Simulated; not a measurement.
# CrKCuPS7, PBE: a self-consistent calculation at fixed positions

Program: an electronic-structure code (development build), plane waves with its own PAW datasets. The cell is a crystal's, with a point defect. It was generated, and needn't be a real material.

## Input

Lengths are in Å, energies in eV and positions fractional. Keys for the starting density, mixing and convergence are left out.

```yaml
crystal:
  lattice:
    - [4.233788, 4.646957, -0.246016]
    - [4.407304, -4.801099, -0.128201]
    - [1.162875, 0.060904, -6.563504]
  atoms:
    - { symbol: Cr, position: [0.504354, 0.503545, 0.996962], spin: 3.0 }
    - { symbol: K, position: [0.119534, 0.918473, 0.497907] }
    - { symbol: Cu, position: [0.018599, 0.350293, 0.919707], spin: 1.0 }
    - { symbol: P, position: [0.716262, 0.980205, 0.025593] }
    - { symbol: S, position: [0.821328, 0.482836, 0.775026] }
    - { symbol: S, position: [0.539425, 0.154026, 0.216328] }
    - { symbol: S, position: [0.5251, 0.886572, 0.819554] }
    - { symbol: S, position: [0.136033, 0.482041, 0.162113] }
    - { symbol: S, position: [0.30681, 0.391617, 0.742028] }
    - { symbol: S, position: [0.637536, 0.698928, 0.282362] }
    - { symbol: S, position: [0.979106, 0.043264, 0.977512] }
kpoints:
  mp_grid: { grid: [3, 3, 3], shift: [0.0, 0.0, 0.5] }
magnetization:
  spin_polarized: true
scf:
  occupations: { method: methfessel_paxton, width: 0.2955 }
hamiltonian:
  pseudopotentials: { kind: paw }
  xc: pbe
basis:
  ecutwfc: 420
```

## Result

- Free energy: -18608.5693 eV per cell, -1691.6881 eV per atom (its zero depends on the PAW datasets)
- Energy extrapolated to zero smearing: -18608.5660 eV per cell
- Valence electrons: 89
- k-points at the start of the run: 14
- Spin: collinear
- Total spin moment of the cell: about 0.9 μB

Electrons near each atom are the smooth valence density's integral over a sphere (radii in Å: Cr 1.40, K 1.40, Cu 1.40, P 1.39, S 1.32). The spheres may overlap, only waves up to 11 Å⁻¹ are summed, and the values aren't ionic charges. The spin moments are the program's own, from other spheres that don't overlap.

| Atom | Electrons | Spin moment, μB |
|---|---|---|
| Cr 1 | 13.21 | 2.14 |
| K 2 | 7.79 | 0.00 |
| Cu 3 | 20.18 | -0.16 |
| P 4 | 6.18 | 0.00 |
| S 5 | 5.65 | -0.15 |
| S 6 | 5.38 | -0.06 |
| S 7 | 5.34 | -0.06 |
| S 8 | 5.26 | -0.16 |
| S 9 | 5.44 | -0.11 |
| S 10 | 5.15 | -0.17 |
| S 11 | 6.33 | -0.02 |

Long-wave Fourier components of the smooth valence density, as its integral over the cell times exp(-iG·r), in electrons:

| h k l | d, Å | Re | Im |
|---|---|---|---|
| 0 0 1 | 6.505 | 34.7 | 9.13 |
| 0 1 0 | 6.422 | -16.6 | -11.5 |
| 1 0 0 | 6.168 | 5.27 | -0.55 |
| 0 1 1 | 4.950 | -12.0 | -23.6 |
| 1 0 1 | 4.931 | 3.76 | 15.3 |
| 1 -1 0 | 4.721 | 5.89 | 17.1 |
| 0 1 -1 | 4.266 | -26.3 | -8.93 |
| 1 1 0 | 4.219 | -3.21 | -10.9 |
| 1 0 -1 | 4.127 | -0.58 | -3.86 |
| 1 1 1 | 3.954 | 5.58 | -10.6 |
| 1 -1 1 | 3.870 | -5.01 | 20.4 |
| 1 -1 -1 | 3.773 | 7.63 | 25.5 |
| 0 0 2 | 3.253 | 13.5 | 13.6 |
| 1 1 -1 | 3.233 | -13.0 | -2.32 |

This state isn't known to be the ground state.
